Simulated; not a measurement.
# Ba2Bi4O8, PBEsol: a self-consistent calculation at fixed positions

Program: an electronic-structure code (development build), plane waves with its own PAW datasets. The cell is a known structure type with other elements put in, then strained and with its atoms displaced. It was generated, and needn't be a real material.

## Input

Lengths are in Å, energies in eV and positions fractional. Keys for the starting density, mixing and convergence are left out.

```yaml
crystal:
  lattice:
    - [5.710016, -0.023193, 0.043906]
    - [-2.875093, 4.964629, -0.032701]
    - [0.073768, -0.020851, 9.673911]
  atoms:
    - { symbol: Ba, position: [0.996736, 0.002208, 0.252871] }
    - { symbol: Ba, position: [0.992051, 0.005744, 0.745141] }
    - { symbol: Bi, position: [0.315627, 0.652596, 0.0517] }
    - { symbol: Bi, position: [0.675184, 0.346489, 0.544444] }
    - { symbol: Bi, position: [0.329904, 0.670074, 0.443367] }
    - { symbol: Bi, position: [0.680947, 0.343197, 0.957373] }
    - { symbol: O, position: [0.338356, 0.686587, 0.246387] }
    - { symbol: O, position: [0.662742, 0.329717, 0.74296] }
    - { symbol: O, position: [0.635464, 0.012091, 0.003835] }
    - { symbol: O, position: [0.654239, 0.640554, 0.49736] }
    - { symbol: O, position: [0.996071, 0.637834, 0.995909] }
    - { symbol: O, position: [0.360032, 0.007038, 0.509049] }
    - { symbol: O, position: [0.359467, 0.34481, 0.001006] }
    - { symbol: O, position: [0.00476, 0.356982, 0.510489] }
kpoints:
  mp_grid: { grid: [4, 4, 2], shift: [0.5, 0.0, 0.5] }
magnetization:
  spin_polarized: false
scf:
  occupations: { method: gaussian, width: 0.0103 }
  lower_state_search: "off"
hamiltonian:
  pseudopotentials: { kind: paw }
  xc: pbesol
basis:
  ecutwfc: 420
```

## Result

- Free energy: -65163.2715 eV per cell, -4654.5194 eV per atom (its zero depends on the PAW datasets)
- Energy extrapolated to zero smearing: -65163.2708 eV per cell
- Valence electrons: 128
- k-points at the start of the run: 16
- Spin: not polarised

Electrons near each atom are the smooth valence density's integral over a sphere (radii in Å: Ba 1.40, Bi 1.40, O 0.95). The spheres may overlap, only waves up to 11 Å⁻¹ are summed, and the values aren't ionic charges.

| Atom | Electrons |
|---|---|
| Ba 1 | 7.31 |
| Ba 2 | 7.29 |
| Bi 3 | 13.89 |
| Bi 4 | 14.20 |
| Bi 5 | 13.76 |
| Bi 6 | 14.22 |
| O 7 | 5.88 |
| O 8 | 5.77 |
| O 9 | 5.86 |
| O 10 | 5.89 |
| O 11 | 6.01 |
| O 12 | 5.85 |
| O 13 | 5.86 |
| O 14 | 5.89 |

Long-wave Fourier components of the smooth valence density, as its integral over the cell times exp(-iG·r), in electrons:

| h k l | d, Å | Re | Im |
|---|---|---|---|
| 0 0 1 | 9.673 | -0.37 | -1.22 |
| 1 -1 0 | 4.964 | -19.7 | -1.32 |
| 0 1 0 | 4.953 | -19.5 | -0.77 |
| 1 0 0 | 4.929 | -15.9 | 0.75 |
| 0 0 2 | 4.837 | 46.1 | -1.70 |
| 1 -1 1 | 4.444 | 18.5 | 1.14 |
| 0 1 -1 | 4.416 | -21.6 | -0.78 |
| 1 0 1 | 4.412 | -20.0 | 0.37 |
| 0 1 1 | 4.401 | 19.9 | -0.83 |
| 1 -1 -1 | 4.389 | -21.2 | -0.44 |
| 1 0 -1 | 4.372 | 20.7 | -1.86 |
| 1 -1 2 | 3.491 | -21.3 | -2.29 |
| 1 0 2 | 3.472 | -18.8 | 0.85 |
| 0 1 -2 | 3.468 | -20.7 | -1.71 |

This state isn't known to be the ground state.
